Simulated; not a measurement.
# Cd2Pd6O8, PBE: a self-consistent calculation at fixed positions

Program: an electronic-structure code (development build), plane waves with its own PAW datasets. The cell is a slab in vacuum. It was generated, and needn't be a real material.

## Input

Lengths are in Å, energies in eV and positions fractional. Keys for the starting density, mixing and convergence are left out.

```yaml
crystal:
  lattice:
    - [5.762986, 0.0, 0.0]
    - [0.015816, -5.754332, 0.0]
    - [0.0, 0.0, 21.4788861]
  atoms:
    - { symbol: Cd, position: [0.010823, 0.995781, 0.46601694] }
    - { symbol: Cd, position: [0.513642, 0.491822, 0.60210946] }
    - { symbol: Pd, position: [0.515503, 0.01205, 0.53346154], spin: 1.0 }
    - { symbol: Pd, position: [0.002051, 0.758961, 0.60426253], spin: 1.0 }
    - { symbol: Pd, position: [0.500351, 0.00196, 0.39914092], spin: -1.0 }
    - { symbol: Pd, position: [0.006562, 0.264391, 0.60201217], spin: -1.0 }
    - { symbol: Pd, position: [0.748082, 0.495834, 0.46815167], spin: -1.0 }
    - { symbol: Pd, position: [0.236946, 0.5011, 0.46765248], spin: 1.0 }
    - { symbol: O, position: [0.263798, 0.248248, 0.53588653] }
    - { symbol: O, position: [0.764279, 0.749738, 0.53273428] }
    - { symbol: O, position: [0.247, 0.747105, 0.3971569] }
    - { symbol: O, position: [0.744016, 0.251303, 0.39605883] }
    - { symbol: O, position: [0.741941, 0.752969, 0.39851413] }
    - { symbol: O, position: [0.254787, 0.249388, 0.39573747] }
    - { symbol: O, position: [0.760845, 0.262386, 0.53364973] }
    - { symbol: O, position: [0.23849, 0.758309, 0.53632433] }
kpoints:
  mp_grid: { grid: [3, 3, 1], shift: [0.0, 0.5, 0.0] }
magnetization:
  spin_polarized: true
scf:
  occupations: { method: fermi_dirac }
hamiltonian:
  pseudopotentials: { kind: paw }
  xc: pbe
efield:
  axis: 3
  dipole_correction: true
basis:
  ecutwfc: 420
```

## Result

- Free energy: -62867.0513 eV per cell, -3929.1907 eV per atom (its zero depends on the PAW datasets)
- Energy extrapolated to zero smearing: -62866.8334 eV per cell
- Valence electrons: 196
- k-points at the start of the run: 5
- Spin: collinear
- Total spin moment of the cell: about -1.1 μB

Electrons near each atom are the smooth valence density's integral over a sphere (radii in Å: Cd 1.40, Pd 1.40, O 0.95). The spheres may overlap, only waves up to 11 Å⁻¹ are summed, and the values aren't ionic charges. The spin moments are the program's own, from other spheres that don't overlap.

| Atom | Electrons | Spin moment, μB |
|---|---|---|
| Cd 1 | 18.53 | 0.00 |
| Cd 2 | 18.54 | 0.00 |
| Pd 3 | 17.46 | -0.02 |
| Pd 4 | 17.23 | 0.03 |
| Pd 5 | 17.42 | -0.23 |
| Pd 6 | 17.21 | 0.02 |
| Pd 7 | 17.49 | -0.03 |
| Pd 8 | 17.31 | -0.03 |
| O 9 | 5.63 | 0.00 |
| O 10 | 5.61 | 0.01 |
| O 11 | 5.44 | -0.17 |
| O 12 | 5.44 | -0.17 |
| O 13 | 5.45 | -0.24 |
| O 14 | 5.44 | -0.20 |
| O 15 | 5.66 | 0.00 |
| O 16 | 5.58 | 0.01 |

Long-wave Fourier components of the smooth valence density, as its integral over the cell times exp(-iG·r), in electrons:

| h k l | d, Å | Re | Im |
|---|---|---|---|
| 0 0 1 | 21.479 | -173 | 5.83 |
| 0 0 2 | 10.739 | 113 | -8.01 |
| 0 0 3 | 7.160 | -41.0 | 5.13 |
| 1 0 0 | 5.763 | 1.67 | 1.06 |
| 0 1 0 | 5.754 | -0.87 | -2.07 |
| 1 0 1 | 5.566 | -2.61 | 9.91 |
| 1 0 -1 | 5.566 | -0.93 | -11.9 |
| 0 1 1 | 5.558 | 0.75 | -12.2 |
| 0 1 -1 | 5.558 | -0.11 | 15.9 |
| 0 0 4 | 5.370 | -15.2 | 1.49 |
| 1 0 2 | 5.078 | 3.50 | -13.7 |
| 1 0 -2 | 5.078 | 0.67 | 15.4 |
| 0 1 2 | 5.072 | -0.03 | 18.8 |
| 0 1 -2 | 5.072 | 2.00 | -21.4 |

This state isn't known to be the ground state.
